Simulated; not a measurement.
# EuF2, HSE06: a self-consistent calculation at fixed positions

Program: an electronic-structure code (development build), plane waves with its own PAW datasets. The cell is strained, with displaced atoms. It was generated, and needn't be a real material.

## Input

Lengths are in Å, energies in eV and positions fractional. Keys for the starting density, mixing and convergence are left out.

```yaml
crystal:
  lattice:
    - [-0.015329, 2.955616, 2.861564]
    - [2.691793, 0.013139, 2.833096]
    - [2.708951, 2.944306, -0.004019]
  atoms:
    - { symbol: Eu, position: [0.89053, 0.13449, 0.071324], spin: 7.0 }
    - { symbol: F, position: [0.265974, 0.273122, 0.232583], spin: 0.0 }
    - { symbol: F, position: [0.769738, 0.732715, 0.793349], spin: 0.0 }
kpoints:
  mp_grid: { grid: [6, 6, 6], shift: [0, 0, 0] }
magnetization:
  spin_polarized: true
scf:
  occupations: { method: fermi_dirac }
hamiltonian:
  pseudopotentials: { kind: paw }
  xc: hse06
basis:
  ecutwfc: 420
```

## Result

- Free energy: -10389.6885 eV per cell, -3463.2295 eV per atom (its zero depends on the PAW datasets)
- Energy extrapolated to zero smearing: -10389.6885 eV per cell
- Valence electrons: 31
- k-points at the start of the run: 112
- Spin: collinear
- Total spin moment of the cell: about 7.0 μB

Electrons near each atom are the smooth valence density's integral over a sphere (radii in Å: Eu 1.40, F 0.96). The spheres may overlap, only waves up to 11 Å⁻¹ are summed, and the values aren't ionic charges. The spin moments are the program's own, from other spheres that don't overlap.

| Atom | Electrons | Spin moment, μB |
|---|---|---|
| Eu 1 | 15.25 | 6.43 |
| F 2 | 6.82 | -0.01 |
| F 3 | 6.85 | -0.01 |

Long-wave Fourier components of the smooth valence density, as its integral over the cell times exp(-iG·r), in electrons:

| h k l | d, Å | Re | Im |
|---|---|---|---|
| 1 0 0 | 3.287 | 8.44 | 6.72 |
| 0 0 1 | 3.271 | 11.8 | -4.82 |
| 1 1 1 | 3.262 | 7.90 | -5.84 |
| 0 1 0 | 3.244 | 5.60 | -7.83 |
| 1 0 1 | 2.943 | -1.15 | 4.35 |
| 1 1 0 | 2.849 | -1.34 | -0.05 |
| 0 1 1 | 2.708 | -7.90 | -7.67 |
| 2 1 1 | 2.056 | 14.2 | -2.12 |
| 0 1 -1 | 2.038 | 13.6 | -1.90 |
| 1 1 2 | 1.994 | 10.4 | -7.55 |
| 1 -1 0 | 1.992 | 8.19 | 5.30 |
| 1 0 -1 | 1.974 | 10.3 | 5.19 |
| 1 2 1 | 1.951 | 8.35 | -7.59 |
| 2 0 1 | 1.761 | 1.55 | 4.28 |

This state isn't known to be the ground state.
